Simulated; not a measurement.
# ErBSe3, r2SCAN0: a self-consistent calculation at fixed positions

Program: an electronic-structure code (development build), plane waves with its own PAW datasets. The cell is a known structure type with other elements put in, at an estimated volume. It was generated, and needn't be a real material.

## Input

Lengths are in Å, energies in eV and positions fractional. Keys for the starting density, mixing and convergence are left out.

```yaml
crystal:
  lattice:
    - [4.743624, 0.0, 0.0]
    - [0.0, 4.743624, 0.0]
    - [0.0, 0.0, 4.743624]
  atoms:
    - { symbol: Er, position: [0.0, 0.0, 0.0] }
    - { symbol: B, position: [0.5, 0.5, 0.5] }
    - { symbol: Se, position: [0.0, 0.5, 0.5] }
    - { symbol: Se, position: [0.5, 0.0, 0.5] }
    - { symbol: Se, position: [0.5, 0.5, 0.0] }
kpoints:
  mp_grid: { grid: [2, 2, 2], shift: [0, 0, 0] }
magnetization:
  spin_polarized: false
scf:
  occupations: { method: fermi_dirac, width: 0.0788 }
hamiltonian:
  pseudopotentials: { kind: paw }
  xc: r2scan0
basis:
  ecutwfc: 500
```

## Result

The hybrid ran on the mesh above. Its free energy and density were then corrected to a 4×4×4 mesh, by adding the change that an r2SCAN run showed between the two meshes.

- Free energy: -28681.0544 eV per cell, -5736.2109 eV per atom (its zero depends on the PAW datasets)
- Valence electrons: 73
- Spin: not polarised

Electrons near each atom are the smooth valence density's integral over a sphere (radii in Å: Er 1.40, B 1.15, Se 1.40). The spheres may overlap, only waves up to 11 Å⁻¹ are summed, and the values aren't ionic charges.

| Atom | Electrons |
|---|---|
| Er 1 | 19.87 |
| B 2 | 2.35 |
| Se 3 | 14.96 |
| Se 4 | 15.00 |
| Se 5 | 15.00 |

Long-wave Fourier components of the smooth valence density, as its integral over the cell times exp(-iG·r), in electrons:

| h k l | d, Å | Re | Im |
|---|---|---|---|
| 0 0 1 | 4.744 | 2.55 | 0.00 |
| 0 1 0 | 4.744 | 2.53 | 0.00 |
| 1 0 0 | 4.744 | 2.44 | 0.00 |
| 0 1 1 | 3.354 | 5.26 | 0.00 |
| 0 1 -1 | 3.354 | 5.26 | 0.00 |
| 1 0 1 | 3.354 | 5.27 | 0.00 |
| 1 0 -1 | 3.354 | 5.27 | 0.00 |
| 1 1 0 | 3.354 | 5.28 | 0.00 |
| 1 -1 0 | 3.354 | 5.28 | 0.00 |
| 1 1 1 | 2.739 | 43.4 | 0.00 |
| 1 1 -1 | 2.739 | 43.4 | 0.00 |
| 1 -1 1 | 2.739 | 43.4 | 0.00 |
| 1 -1 -1 | 2.739 | 43.4 | 0.00 |
| 0 0 2 | 2.372 | 40.3 | 0.00 |

A later search on this cell and these settings reached a lower state, so the state above isn't the ground state.
